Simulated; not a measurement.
# Ba3Al3Ge3H3, r2SCAN: a self-consistent calculation at fixed positions

Program: an electronic-structure code (development build), plane waves with its own PAW datasets. The cell is a slab in vacuum. It was generated, and needn't be a real material.

## Input

Lengths are in Å, energies in eV and positions fractional. Keys for the starting density, mixing and convergence are left out.

```yaml
crystal:
  lattice:
    - [4.37609, 0.0, 0.0]
    - [2.19235, 3.788065, 0.0]
    - [0.0, 0.0, 30.31534276]
  atoms:
    - { symbol: Ba, position: [0.047551, 0.964195, 0.37486488] }
    - { symbol: Ba, position: [0.983979, 0.968389, 0.54611822] }
    - { symbol: Ba, position: [0.03145, 0.964057, 0.71961392] }
    - { symbol: Al, position: [0.650758, 0.670939, 0.29144325] }
    - { symbol: Al, position: [0.642709, 0.656932, 0.46168606] }
    - { symbol: Al, position: [0.690867, 0.653125, 0.6359781] }
    - { symbol: Ge, position: [0.354947, 0.315582, 0.28038608] }
    - { symbol: Ge, position: [0.344994, 0.321669, 0.4483723] }
    - { symbol: Ge, position: [0.336694, 0.31832, 0.62785919] }
    - { symbol: H, position: [0.662825, 0.671677, 0.34924701] }
    - { symbol: H, position: [0.682215, 0.65553, 0.52287425] }
    - { symbol: H, position: [0.690605, 0.660871, 0.70066715] }
kpoints:
  mp_grid: { grid: [5, 5, 1], shift: [0.5, 0.5, 0.0] }
magnetization:
  spin_polarized: false
scf:
  occupations: { method: fermi_dirac, width: 0.1339 }
  lower_state_search: "off"
hamiltonian:
  pseudopotentials: { kind: paw }
  xc: r2scan
efield:
  axis: 3
  dipole_correction: true
basis:
  ecutwfc: 500
```

## Result

- Free energy: -32475.8177 eV per cell, -2706.3181 eV per atom (its zero depends on the PAW datasets)
- Energy extrapolated to zero smearing: -32475.6775 eV per cell
- Valence electrons: 84
- k-points at the start of the run: 13
- Spin: not polarised

Electrons near each atom are the smooth valence density's integral over a sphere (radii in Å: Ba 1.40, Al 1.40, Ge 1.40, H 0.66). The spheres may overlap, only waves up to 11 Å⁻¹ are summed, and the values aren't ionic charges.

| Atom | Electrons |
|---|---|
| Ba 1 | 7.39 |
| Ba 2 | 7.37 |
| Ba 3 | 7.35 |
| Al 4 | 2.12 |
| Al 5 | 2.09 |
| Al 6 | 2.09 |
| Ge 7 | 12.91 |
| Ge 8 | 13.09 |
| Ge 9 | 13.08 |
| H 10 | 0.69 |
| H 11 | 0.68 |
| H 12 | 0.66 |

Long-wave Fourier components of the smooth valence density, as the integral over the cell of the density times exp(-iG·r), in electrons:

| h k l | d, Å | Re | Im |
|---|---|---|---|
| 0 0 1 | 30.315 | -51.3 | -3.64 |
| 0 0 2 | 15.158 | -3.65 | 0.43 |
| 0 0 3 | 10.105 | 18.0 | 3.38 |
| 0 0 4 | 7.579 | 1.40 | 3.05 |
| 0 0 5 | 6.063 | -6.75 | -15.7 |
| 0 0 6 | 5.053 | -9.17 | 18.3 |
| 0 0 7 | 4.331 | 13.1 | -6.54 |
| 1 1 0 | 3.791 | -5.39 | 24.6 |
| 0 0 8 | 3.789 | 3.47 | -5.34 |
| 0 1 0 | 3.788 | -2.57 | -22.1 |
| 1 0 0 | 3.788 | -7.13 | -24.2 |
| 1 1 1 | 3.762 | 8.26 | -10.4 |
| 1 1 -1 | 3.762 | -1.42 | -20.1 |
| 0 1 1 | 3.759 | -4.41 | 18.4 |

This state isn't known to be the ground state.
